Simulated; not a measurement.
# H4Pd4Al2O2Cl2, LDA: a self-consistent calculation at fixed positions

Program: an electronic-structure code (development build), plane waves with its own PAW datasets. The cell is a stack of two films. It was generated, and needn't be a real material.

## Input

Lengths are in Å, energies in eV and positions fractional. Keys for the starting density, mixing and convergence are left out.

```yaml
crystal:
  lattice:
    - [3.770027, -0.070282, -0.035721]
    - [-0.059277, 3.2246, -0.009751]
    - [-0.12563, -0.04066, 13.321272]
  atoms:
    - { symbol: H, position: [0.374719, 0.028443, 0.04007] }
    - { symbol: H, position: [0.878955, 0.519048, 0.144242] }
    - { symbol: H, position: [0.333207, 0.047237, 0.248936] }
    - { symbol: H, position: [0.8754, 0.576799, 0.347911] }
    - { symbol: Pd, position: [0.82454, 0.084348, 0.040394] }
    - { symbol: Pd, position: [0.38723, 0.551129, 0.142899] }
    - { symbol: Pd, position: [0.903216, 0.097631, 0.261933] }
    - { symbol: Pd, position: [0.374144, 0.564914, 0.352045] }
    - { symbol: Al, position: [0.239207, 0.376956, 0.747259] }
    - { symbol: Al, position: [0.720216, 0.825132, 0.662362] }
    - { symbol: O, position: [0.205633, 0.826868, 0.653662] }
    - { symbol: O, position: [0.751552, 0.368574, 0.734005] }
    - { symbol: Cl, position: [0.205073, 0.879295, 0.879051] }
    - { symbol: Cl, position: [0.674048, 0.339327, 0.520453] }
kpoints:
  mp_grid: { grid: [5, 6, 2], shift: [0.0, 0.0, 0.0] }
magnetization:
  spin_polarized: false
scf:
  occupations: { method: fermi_dirac }
  lower_state_search: "off"
hamiltonian:
  pseudopotentials: { kind: paw }
  xc: lda
basis:
  ecutwfc: 420
```

## Result

- Free energy: -31671.5543 eV per cell, -2262.2539 eV per atom (its zero depends on the PAW datasets)
- Energy extrapolated to zero smearing: -31671.4976 eV per cell
- Valence electrons: 108
- k-points at the start of the run: 32
- Spin: not polarised

Electrons near each atom are the smooth valence density's integral over a sphere (radii in Å: H 0.66, Pd 1.40, Al 1.40, O 0.95, Cl 1.28). The spheres may overlap, only waves up to 11 Å⁻¹ are summed, and the values aren't ionic charges.

| Atom | Electrons |
|---|---|
| H 1 | 0.63 |
| H 2 | 0.60 |
| H 3 | 0.64 |
| H 4 | 0.62 |
| Pd 5 | 17.35 |
| Pd 6 | 17.40 |
| Pd 7 | 17.50 |
| Pd 8 | 17.36 |
| Al 9 | 3.19 |
| Al 10 | 3.61 |
| O 11 | 5.79 |
| O 12 | 5.89 |
| Cl 13 | 6.25 |
| Cl 14 | 6.24 |

Long-wave Fourier components of the smooth valence density, as its integral over the cell times exp(-iG·r), in electrons:

| h k l | d, Å | Re | Im |
|---|---|---|---|
| 0 0 1 | 13.319 | 9.88 | -31.3 |
| 0 0 2 | 6.660 | -15.0 | -10.0 |
| 0 0 3 | 4.440 | 14.9 | -6.59 |
| 1 0 0 | 3.768 | -1.89 | 1.11 |
| 1 0 -1 | 3.644 | 8.11 | 1.33 |
| 1 0 1 | 3.607 | 3.59 | 9.98 |
| 0 0 4 | 3.330 | -2.76 | -12.8 |
| 1 0 -2 | 3.306 | -9.84 | 7.25 |
| 1 0 2 | 3.253 | 3.35 | 7.69 |
| 0 1 0 | 3.223 | -2.71 | -4.26 |
| 0 1 -1 | 3.137 | 15.2 | -8.95 |
| 0 1 1 | 3.128 | 9.25 | 2.19 |
| 0 1 -2 | 2.909 | 8.47 | 0.18 |
| 1 0 -3 | 2.900 | 6.33 | -7.34 |

This state isn't known to be the ground state.
